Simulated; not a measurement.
# C5, r2SCAN: a self-consistent calculation at fixed positions

Program: an electronic-structure code (development build), plane waves with its own PAW datasets. The cell is a slab in vacuum. It was generated, and needn't be a real material.

## Input

Lengths are in Å, energies in eV and positions fractional. Keys for the starting density, mixing and convergence are left out.

```yaml
crystal:
  lattice:
    - [2.073048, 0.0, 0.0]
    - [-0.678568, 1.956439, 0.0]
    - [0.0, 0.0, 20.107936]
  atoms:
    - { symbol: C, position: [0.735249, 0.696103, 0.03722] }
    - { symbol: C, position: [0.221065, 0.302869, 0.116532] }
    - { symbol: C, position: [0.759376, 0.770928, 0.209591] }
    - { symbol: C, position: [0.322569, 0.265277, 0.280498] }
    - { symbol: C, position: [0.690236, 0.688911, 0.377338] }
kpoints:
  mp_grid: { grid: [9, 9, 1], shift: [0.0, 0.0, 0.0] }
magnetization:
  spin_polarized: false
scf:
  occupations: { method: fermi_dirac }
  lower_state_search: "off"
hamiltonian:
  pseudopotentials: { kind: paw }
  xc: r2scan
basis:
  ecutwfc: 500
```

## Result

- Free energy: -1235.8370 eV per cell, -247.1674 eV per atom (its zero depends on the PAW datasets)
- Energy extrapolated to zero smearing: -1235.8160 eV per cell
- Valence electrons: 20
- k-points at the start of the run: 41
- Spin: not polarised

Electrons near each atom are the smooth valence density's integral over a sphere (radii in Å: C 1.06). The spheres may overlap, only waves up to 11 Å⁻¹ are summed, and the values aren't ionic charges.

| Atom | Electrons |
|---|---|
| C 1 | 3.34 |
| C 2 | 3.43 |
| C 3 | 3.54 |
| C 4 | 3.54 |
| C 5 | 3.20 |

Long-wave Fourier components of the smooth valence density, as its integral over the cell times exp(-iG·r), in electrons:

| h k l | d, Å | Re | Im |
|---|---|---|---|
| 0 0 1 | 20.108 | 4.18 | -14.0 |
| 0 0 2 | 10.054 | -2.91 | -2.10 |
| 0 0 3 | 6.703 | 2.47 | -2.20 |
| 0 0 4 | 5.027 | -0.43 | -2.52 |
| 0 0 5 | 4.022 | 1.18 | -1.76 |
| 0 0 6 | 3.351 | -1.61 | -2.66 |
| 0 0 7 | 2.873 | -0.53 | 1.44 |
| 0 0 8 | 2.514 | 2.03 | -1.34 |
| 0 0 9 | 2.234 | -0.80 | -1.29 |
| 0 0 10 | 2.011 | 1.26 | -0.25 |
| 1 0 0 | 1.959 | -0.66 | 1.01 |
| 0 1 0 | 1.956 | -0.99 | 0.88 |
| 1 0 1 | 1.949 | 0.68 | 0.56 |
| 1 0 -1 | 1.949 | 0.14 | -0.52 |

This state isn't known to be the ground state.
